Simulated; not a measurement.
# Ta4Se2, PBE: a self-consistent calculation at fixed positions

Program: an electronic-structure code (development build), plane waves with its own PAW datasets. The cell matches entry 1540056 of the Crystallography Open Database, at 0.986 times its volume per atom.

## Input

Lengths are in Å, energies in eV and positions fractional. Keys for the starting density, mixing and convergence are left out.

```yaml
crystal:
  lattice:
    - [3.359062, 0.0, 0.0]
    - [0.0, 3.359062, 0.0]
    - [0.0, 0.0, 9.785569]
  atoms:
    - { symbol: Ta, position: [0.25, 0.25, 0.7553] }
    - { symbol: Ta, position: [0.75, 0.75, 0.2447] }
    - { symbol: Se, position: [0.25, 0.25, 0.3665] }
    - { symbol: Se, position: [0.75, 0.75, 0.6335] }
    - { symbol: Ta, position: [0.25, 0.25, 0.0776] }
    - { symbol: Ta, position: [0.75, 0.75, 0.9224] }
kpoints:
  mp_grid: { grid: [5, 5, 2], shift: [0.5, 0.5, 0.0] }
magnetization:
  spin_polarized: false
scf:
  occupations: { method: fermi_dirac, width: 0.0729 }
  lower_state_search: "off"
hamiltonian:
  pseudopotentials: { kind: paw }
  xc: pbe
basis:
  ecutwfc: 420
```

## Result

- Free energy: -50669.8112 eV per cell, -8444.9685 eV per atom (its zero depends on the PAW datasets)
- Energy extrapolated to zero smearing: -50669.7716 eV per cell
- Valence electrons: 84
- k-points at the start of the run: 12
- Spin: not polarised

Electrons near each atom are the smooth valence density's integral over a sphere (radii in Å: Ta 1.40, Se 1.40). The spheres may overlap, only waves up to 11 Å⁻¹ are summed, and the values aren't ionic charges.

| Atom | Electrons |
|---|---|
| Ta 1 | 11.35 |
| Ta 2 | 11.35 |
| Se 3 | 15.28 |
| Se 4 | 15.28 |
| Ta 5 | 11.40 |
| Ta 6 | 11.40 |

Long-wave Fourier components of the smooth valence density, as its integral over the cell times exp(-iG·r), in electrons:

| h k l | d, Å | Re | Im |
|---|---|---|---|
| 0 0 1 | 9.786 | 1.78 | 0.00 |
| 0 0 2 | 4.893 | -11.3 | 0.00 |
| 0 0 3 | 3.262 | 18.5 | 0.00 |
| 0 1 1 | 3.177 | -9.29 | 0.00 |
| 0 1 -1 | 3.177 | 9.29 | 0.00 |
| 1 0 1 | 3.177 | -9.29 | 0.00 |
| 1 0 -1 | 3.177 | 9.29 | 0.00 |
| 0 1 2 | 2.769 | 11.6 | 0.00 |
| 0 1 -2 | 2.769 | -11.6 | 0.00 |
| 1 0 2 | 2.769 | 11.6 | 0.00 |
| 1 0 -2 | 2.769 | -11.6 | 0.00 |
| 0 0 4 | 2.446 | -12.3 | 0.00 |
| 1 1 0 | 2.375 | -37.0 | 0.00 |
| 1 -1 0 | 2.375 | 37.0 | 0.00 |

This state isn't known to be the ground state.
